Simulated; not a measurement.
# Bi4Mg4Ba2, r2SCAN: a self-consistent calculation at fixed positions

Program: an electronic-structure code (development build), plane waves with its own PAW datasets. The cell is a slab in vacuum. It was generated, and needn't be a real material.

## Input

Lengths are in Å, energies in eV and positions fractional. Keys for the starting density, mixing and convergence are left out.

```yaml
crystal:
  lattice:
    - [4.902414, 0.0, 0.0]
    - [-0.012389, 8.135279, 0.0]
    - [0.0, 0.0, 18.105375]
  atoms:
    - { symbol: Bi, position: [0.58321, 0.276234, 0.121367] }
    - { symbol: Bi, position: [0.069664, 0.278604, 0.351341] }
    - { symbol: Bi, position: [0.081177, 0.745051, 0.192982] }
    - { symbol: Bi, position: [0.5609, 0.763747, 0.422627] }
    - { symbol: Mg, position: [0.566002, 0.644453, 0.114278] }
    - { symbol: Mg, position: [0.075656, 0.653913, 0.347329] }
    - { symbol: Mg, position: [0.079362, 0.375663, 0.193577] }
    - { symbol: Mg, position: [0.574804, 0.388149, 0.426525] }
    - { symbol: Ba, position: [0.095434, 0.009762, 0.037962] }
    - { symbol: Ba, position: [0.570545, 0.010567, 0.272905] }
kpoints:
  mp_grid: { grid: [4, 3, 1], shift: [0.0, 0.5, 0.0] }
magnetization:
  spin_polarized: false
scf:
  occupations: { method: fermi_dirac }
  lower_state_search: "off"
hamiltonian:
  pseudopotentials: { kind: paw }
  xc: r2scan
basis:
  ecutwfc: 500
```

## Result

- Free energy: -69282.4775 eV per cell, -6928.2477 eV per atom (its zero depends on the PAW datasets)
- Energy extrapolated to zero smearing: -69282.3968 eV per cell
- Valence electrons: 120
- k-points at the start of the run: 7
- Spin: not polarised

Electrons near each atom are the smooth valence density's integral over a sphere (radii in Å: Bi 1.40, Mg 1.40, Ba 1.40). The spheres may overlap, only waves up to 11 Å⁻¹ are summed, and the values aren't ionic charges.

| Atom | Electrons |
|---|---|
| Bi 1 | 13.01 |
| Bi 2 | 13.00 |
| Bi 3 | 13.03 |
| Bi 4 | 12.91 |
| Mg 5 | 8.77 |
| Mg 6 | 8.83 |
| Mg 7 | 8.83 |
| Mg 8 | 8.71 |
| Ba 9 | 7.31 |
| Ba 10 | 7.36 |

Long-wave Fourier components of the smooth valence density, as the integral over the cell of the density times exp(-iG·r), in electrons:

| h k l | d, Å | Re | Im |
|---|---|---|---|
| 0 0 1 | 18.105 | -1.80 | -82.8 |
| 0 0 2 | 9.053 | -10.2 | 0.97 |
| 0 1 0 | 8.135 | -12.2 | 1.82 |
| 0 1 1 | 7.421 | 8.38 | 5.36 |
| 0 1 -1 | 7.421 | 7.19 | -15.9 |
| 0 1 2 | 6.051 | 0.39 | -0.45 |
| 0 1 -2 | 6.051 | 4.74 | 1.54 |
| 0 0 3 | 6.035 | -6.07 | -32.9 |
| 1 0 0 | 4.902 | -1.09 | -1.91 |
| 0 1 3 | 4.847 | 9.64 | 5.15 |
| 0 1 -3 | 4.847 | 12.7 | -17.5 |
| 1 0 1 | 4.732 | -0.26 | -8.52 |
| 1 0 -1 | 4.732 | 8.53 | 3.91 |
| 0 0 4 | 4.526 | -30.0 | 14.4 |

This state isn't known to be the ground state.
